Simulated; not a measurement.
# TmP, a composed functional: a self-consistent calculation at fixed positions

Program: an electronic-structure code (development build), plane waves with its own PAW datasets. The cell is a known structure type with other elements put in, then strained and with its atoms displaced. It was generated, and needn't be a real material.

## Input

Lengths are in Å, energies in eV and positions fractional. Keys for the starting density, mixing and convergence are left out.

```yaml
crystal:
  lattice:
    - [0.055899, 2.948375, 2.918584]
    - [2.843021, 0.092088, 2.882395]
    - [2.862424, 2.931589, 0.072685]
  atoms:
    - { symbol: Tm, position: [0.002371, 0.903262, 0.029613] }
    - { symbol: P, position: [0.517506, 0.576787, 0.426763] }
kpoints:
  mp_grid: { grid: [6, 6, 6], shift: [0.0, 0.0, 0.0] }
magnetization:
  spin_polarized: false
scf:
  occupations: { method: tetrahedron }
  lower_state_search: "off"
hamiltonian:
  pseudopotentials: { kind: paw }
  xc: { exchange: { pbe: 0.39, rpbe: 0.61 }, correlation: vwn5 }
basis:
  ecutwfc: 420
```

## Result

- Free energy: -13774.5232 eV per cell, -6887.2616 eV per atom (its zero depends on the PAW datasets)
- Valence electrons: 28
- k-points at the start of the run: 112
- Spin: not polarised

Electrons near each atom are the smooth valence density's integral over a sphere (radii in Å: Tm 1.40, P 1.39). The spheres may overlap, only waves up to 11 Å⁻¹ are summed, and the values aren't ionic charges.

| Atom | Electrons |
|---|---|
| Tm 1 | 20.98 |
| P 2 | 4.76 |

Long-wave Fourier components of the smooth valence density, as its integral over the cell times exp(-iG·r), in electrons:

| h k l | d, Å | Re | Im |
|---|---|---|---|
| 1 1 1 | 3.387 | 13.1 | 7.01 |
| 1 0 0 | 3.300 | 14.3 | 0.02 |
| 0 0 1 | 3.276 | 14.2 | -4.10 |
| 0 1 0 | 3.247 | 11.6 | 10.5 |
| 1 0 1 | 2.892 | 16.8 | -2.46 |
| 1 1 0 | 2.862 | 14.1 | 7.55 |
| 0 1 1 | 2.824 | 15.5 | 6.17 |
| 2 1 1 | 2.074 | 11.5 | 4.47 |
| 1 1 2 | 2.047 | 11.9 | 2.71 |
| 1 2 1 | 2.023 | 6.46 | 9.77 |
| 1 0 -1 | 1.998 | 11.6 | 1.82 |
| 0 1 -1 | 1.997 | 8.32 | 8.01 |
| 1 -1 0 | 1.995 | 9.72 | -6.65 |
| 2 1 2 | 1.772 | 10.0 | 2.15 |

This state isn't known to be the ground state.
